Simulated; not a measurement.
# Tb2Ru6B4, PBE: a self-consistent calculation at fixed positions

Program: an electronic-structure code (development build), plane waves with its own PAW datasets. The cell is disordered. It was generated, and needn't be a real material.

## Input

Lengths are in Å, energies in eV and positions fractional. Keys for the starting density, mixing and convergence are left out.

```yaml
crystal:
  lattice:
    - [5.282909, -0.606733, 0.18235]
    - [1.321246, 5.525994, 1.51305]
    - [0.11535, -1.58419, 4.987337]
  atoms:
    - { symbol: Tb, position: [0.998018, 0.282954, 0.788972] }
    - { symbol: Tb, position: [0.261437, 0.150281, 0.261126] }
    - { symbol: Ru, position: [0.910679, 0.52284, 0.354591] }
    - { symbol: Ru, position: [0.890652, 0.922258, 0.504082] }
    - { symbol: Ru, position: [0.286257, 0.737846, 0.0015] }
    - { symbol: Ru, position: [0.466058, 0.698873, 0.416755] }
    - { symbol: Ru, position: [0.743581, 0.982597, 0.076154] }
    - { symbol: Ru, position: [0.461743, 0.024059, 0.726329] }
    - { symbol: B, position: [0.546855, 0.307532, 0.947688] }
    - { symbol: B, position: [0.13389, 0.656638, 0.654111] }
    - { symbol: B, position: [0.922737, 0.652703, 0.982634] }
    - { symbol: B, position: [0.645878, 0.574235, 0.871384] }
kpoints:
  mp_grid: { grid: [4, 3, 4], shift: [0.0, 0.5, 0.0] }
magnetization:
  spin_polarized: false
scf:
  occupations: { method: fermi_dirac }
  lower_state_search: "off"
hamiltonian:
  pseudopotentials: { kind: paw }
  xc: pbe
basis:
  ecutwfc: 420
```

## Result

- Free energy: -55768.0615 eV per cell, -4647.3385 eV per atom (its zero depends on the PAW datasets)
- Energy extrapolated to zero smearing: -55767.3722 eV per cell
- Valence electrons: 146
- k-points at the start of the run: 26
- Spin: not polarised

Electrons near each atom are the smooth valence density's integral over a sphere (radii in Å: Tb 1.40, Ru 1.40, B 1.15). The spheres may overlap, only waves up to 11 Å⁻¹ are summed, and the values aren't ionic charges.

| Atom | Electrons |
|---|---|
| Tb 1 | 17.46 |
| Tb 2 | 17.37 |
| Ru 3 | 15.46 |
| Ru 4 | 15.52 |
| Ru 5 | 15.66 |
| Ru 6 | 15.40 |
| Ru 7 | 15.53 |
| Ru 8 | 15.65 |
| B 9 | 2.98 |
| B 10 | 3.13 |
| B 11 | 3.42 |
| B 12 | 3.08 |

Long-wave Fourier components of the smooth valence density, as its integral over the cell times exp(-iG·r), in electrons:

| h k l | d, Å | Re | Im |
|---|---|---|---|
| 0 1 0 | 5.828 | 21.0 | 8.44 |
| 1 0 0 | 5.256 | 6.67 | -3.69 |
| 0 0 1 | 5.208 | -2.30 | -5.78 |
| 1 1 0 | 4.179 | -16.8 | -14.2 |
| 0 1 -1 | 3.975 | -5.63 | -10.2 |
| 1 0 1 | 3.887 | -7.31 | -4.08 |
| 0 1 1 | 3.797 | 13.6 | -2.00 |
| 1 -1 0 | 3.675 | -9.81 | 16.2 |
| 1 0 -1 | 3.537 | -1.84 | -6.46 |
| 1 1 1 | 3.328 | 9.61 | 10.3 |
| 1 1 -1 | 3.195 | 4.87 | 1.52 |
| 1 -1 1 | 3.147 | -23.0 | -9.68 |
| 0 2 0 | 2.914 | 0.53 | -11.6 |
| 1 -1 -1 | 2.877 | -3.29 | 20.2 |

This state isn't known to be the ground state.
